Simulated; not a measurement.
# S4SnP, PBE: a self-consistent calculation at fixed positions

Program: an electronic-structure code (development build), plane waves with its own PAW datasets. The cell is a known structure type with other elements put in, then strained and with its atoms displaced. It was generated, and needn't be a real material.

## Input

Lengths are in Å, energies in eV and positions fractional. Keys for the starting density, mixing and convergence are left out.

```yaml
crystal:
  lattice:
    - [-0.055843, 5.699079, -0.01717]
    - [5.698291, -0.055843, -0.058383]
    - [2.868248, 2.835447, -4.610014]
  atoms:
    - { symbol: S, position: [0.367804, 0.414688, 0.765334] }
    - { symbol: S, position: [0.575864, 0.120008, 0.263985] }
    - { symbol: S, position: [0.890901, 0.824704, 0.75692] }
    - { symbol: S, position: [0.176617, 0.62265, 0.254328] }
    - { symbol: Sn, position: [0.009786, 0.974069, 0.013981] }
    - { symbol: P, position: [0.256287, 0.735802, 0.491848] }
kpoints:
  mp_grid: { grid: [4, 4, 4], shift: [0.5, 0.0, 0.0] }
magnetization:
  spin_polarized: false
scf:
  occupations: { method: gaussian, width: 0.1523 }
  lower_state_search: "off"
hamiltonian:
  pseudopotentials: { kind: paw }
  xc: pbe
basis:
  ecutwfc: 420
```

## Result

- Free energy: -10388.4125 eV per cell, -1731.4021 eV per atom (its zero depends on the PAW datasets)
- Energy extrapolated to zero smearing: -10388.3867 eV per cell
- Valence electrons: 43
- k-points at the start of the run: 32
- Spin: not polarised

Electrons near each atom are the smooth valence density's integral over a sphere (radii in Å: S 1.32, Sn 1.40, P 1.39). The spheres may overlap, only waves up to 11 Å⁻¹ are summed, and the values aren't ionic charges.

| Atom | Electrons |
|---|---|
| S 1 | 5.32 |
| S 2 | 5.27 |
| S 3 | 5.31 |
| S 4 | 5.46 |
| Sn 5 | 12.34 |
| P 6 | 5.07 |

Long-wave Fourier components of the smooth valence density, as its integral over the cell times exp(-iG·r), in electrons:

| h k l | d, Å | Re | Im |
|---|---|---|---|
| 0 1 1 | 4.880 | 9.16 | -4.01 |
| 1 0 1 | 4.850 | 9.38 | 3.68 |
| 1 0 0 | 4.822 | 9.16 | -6.12 |
| 0 1 0 | 4.791 | 8.68 | 6.54 |
| 0 0 1 | 4.571 | 7.57 | -1.09 |
| 1 -1 0 | 4.069 | 6.98 | -2.08 |
| 1 1 1 | 3.990 | 7.18 | 0.06 |
| 1 -1 -1 | 3.055 | 10.0 | -11.4 |
| 1 1 2 | 3.034 | 8.64 | -10.6 |
| 1 -1 1 | 3.024 | 10.5 | 7.38 |
| 1 1 0 | 2.978 | 9.53 | 10.8 |
| 2 0 1 | 2.849 | 0.53 | -0.77 |
| 0 2 1 | 2.848 | 0.27 | 2.23 |
| 0 1 2 | 2.711 | 8.14 | -0.04 |

This state isn't known to be the ground state.
